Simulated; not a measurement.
# F6LiRu, LDA +U with spin-orbit coupling: a self-consistent calculation at fixed positions

Program: an electronic-structure code (development build), plane waves with its own PAW datasets. The cell is a known structure type with other elements put in, at an estimated volume. It was generated, and needn't be a real material.

## Input

Lengths are in Å, energies in eV and positions fractional. Keys for the starting density, mixing and convergence are left out.

```yaml
crystal:
  lattice:
    - [4.944111, 0.0, 0.0]
    - [-2.472056, 4.281728, 0.0]
    - [-2.472056, 1.427243, 4.70872]
  atoms:
    - { symbol: F, position: [0.248, 0.085, 0.787] }
    - { symbol: F, position: [0.915, 0.376, 0.787] }
    - { symbol: F, position: [0.624, 0.752, 0.787] }
    - { symbol: F, position: [0.752, 0.915, 0.213] }
    - { symbol: F, position: [0.085, 0.624, 0.213] }
    - { symbol: F, position: [0.376, 0.248, 0.213] }
    - { symbol: Li, position: [0.5, 0.5, 0.5] }
    - { symbol: Ru, position: [0.0, 0.0, 0.0], spin: 2, spin_axis: [-0.44894, 0.2592, 0.85514] }
kpoints:
  mp_grid: { grid: [5, 5, 4], shift: [0.0, 0.0, 0.5] }
magnetization:
  noncollinear: true
  spin_orbit: true
scf:
  occupations: { method: fermi_dirac }
hamiltonian:
  pseudopotentials: { kind: paw_fr }
  xc: lda
  hubbard:
    projectors: all-electron-ortho-atomic
    sites: [{ species: Ru, l: d, u: 3.74, j: 0.81 }]
basis:
  ecutwfc: 420
```

## Result

- Free energy: -10721.0353 eV per cell, -1340.1294 eV per atom (its zero depends on the PAW datasets)
- Energy extrapolated to zero smearing: -10721.0352 eV per cell
- Valence electrons: 61
- k-points at the start of the run: 50
- Spin: spinor wavefunctions
- Total spin moment of the cell: about (0.0, 0.0, 3.0) μB

Electrons near each atom are the smooth valence density's integral over a sphere (radii in Å: F 0.96, Li 1.40, Ru 1.40). The spheres may overlap, only waves up to 11 Å⁻¹ are summed, and the values aren't ionic charges. The spin moments are the program's own, under a smooth weight round each atom that overlaps its neighbours', so an atom can show some of a neighbour's spin and they needn't add up to the total.

| Atom | Electrons | Spin moment (x, y, z), μB |
|---|---|---|
| F 1 | 6.71 | 0.00, 0.00, 0.30 |
| F 2 | 6.71 | 0.00, 0.00, 0.30 |
| F 3 | 6.71 | 0.00, 0.00, 0.30 |
| F 4 | 6.71 | 0.00, 0.00, 0.30 |
| F 5 | 6.71 | 0.00, 0.00, 0.30 |
| F 6 | 6.71 | 0.00, 0.00, 0.30 |
| Li 7 | 2.85 | 0.00, 0.00, 0.02 |
| Ru 8 | 16.57 | -0.01, 0.00, 1.83 |

Eigenvalues of the Hubbard occupation matrices (spin and orbital together):

- Ru 8 4d: 0.34 0.34 0.34 0.41 0.41 0.43 0.43 0.98 0.98 0.98

Long-wave Fourier components of the smooth valence density, as its integral over the cell times exp(-iG·r), in electrons:

| h k l | d, Å | Re | Im |
|---|---|---|---|
| 0 0 1 | 4.709 | 18.9 | 0.00 |
| 0 1 0 | 4.098 | 11.4 | 0.00 |
| 1 -1 -1 | 4.098 | 11.4 | 0.00 |
| 1 0 0 | 4.098 | 11.4 | 0.00 |
| 0 1 1 | 3.662 | 15.5 | 0.00 |
| 1 -1 0 | 3.662 | 15.5 | 0.00 |
| 1 0 -1 | 3.662 | 15.5 | 0.00 |
| 0 1 -1 | 2.724 | 8.44 | 0.00 |
| 1 -1 -2 | 2.724 | 8.44 | 0.00 |
| 1 0 1 | 2.724 | 8.44 | 0.00 |
| 1 -2 -1 | 2.472 | -4.68 | 0.00 |
| 1 1 0 | 2.472 | -4.68 | 0.00 |
| 2 -1 -1 | 2.472 | -4.68 | 0.00 |
| 0 1 2 | 2.358 | 5.14 | 0.00 |

This state isn't known to be the ground state.
